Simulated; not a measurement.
# BiHgO2, PBE: a self-consistent calculation at fixed positions

Program: an electronic-structure code (development build), plane waves with its own PAW datasets. The cell is a known structure type with other elements put in, at an estimated volume. It was generated, and needn't be a real material.

## Input

Lengths are in Å, energies in eV and positions fractional. Keys for the starting density, mixing and convergence are left out.

```yaml
crystal:
  lattice:
    - [3.120534, 1.815622, 0.0]
    - [3.120534, -1.815622, 0.0]
    - [0.135919, 0.0, -6.179615]
  atoms:
    - { symbol: Bi, position: [0.0, 0.0, 0.0] }
    - { symbol: Hg, position: [0.5, 0.5, 0.5] }
    - { symbol: O, position: [0.3343, 0.3343, 0.2067] }
    - { symbol: O, position: [0.6657, 0.6657, 0.7933] }
kpoints:
  mp_grid: { grid: [6, 6, 3], shift: [0.0, 0.0, 0.0] }
magnetization:
  spin_polarized: false
scf:
  occupations: { method: tetrahedron }
  lower_state_search: "off"
hamiltonian:
  pseudopotentials: { kind: paw }
  xc: pbe
basis:
  ecutwfc: 420
```

## Result

- Free energy: -27341.9523 eV per cell, -6835.4881 eV per atom (its zero depends on the PAW datasets)
- Valence electrons: 47
- k-points at the start of the run: 34
- Spin: not polarised

Electrons near each atom are the smooth valence density's integral over a sphere (radii in Å: Bi 1.40, Hg 1.40, O 0.95). The spheres may overlap, only waves up to 11 Å⁻¹ are summed, and the values aren't ionic charges.

| Atom | Electrons |
|---|---|
| Bi 1 | 12.65 |
| Hg 2 | 18.62 |
| O 3 | 5.58 |
| O 4 | 5.58 |

Long-wave Fourier components of the smooth valence density, as its integral over the cell times exp(-iG·r), in electrons:

| h k l | d, Å | Re | Im |
|---|---|---|---|
| 0 0 1 | 6.180 | -2.15 | 0.00 |
| 0 1 0 | 3.139 | -9.33 | 0.00 |
| 1 0 0 | 3.139 | -9.33 | 0.00 |
| 1 1 0 | 3.120 | 16.5 | 0.00 |
| 0 0 2 | 3.090 | 13.1 | 0.00 |
| 0 1 1 | 2.811 | 10.8 | 0.00 |
| 1 0 1 | 2.811 | 10.8 | 0.00 |
| 1 1 1 | 2.810 | 1.55 | 0.00 |
| 0 1 -1 | 2.786 | 24.8 | 0.00 |
| 1 0 -1 | 2.786 | 24.8 | 0.00 |
| 1 1 -1 | 2.761 | -12.5 | 0.00 |
| 1 1 2 | 2.220 | 20.6 | 0.00 |
| 0 1 2 | 2.214 | -3.92 | 0.00 |
| 1 0 2 | 2.214 | -3.92 | 0.00 |

This state isn't known to be the ground state.
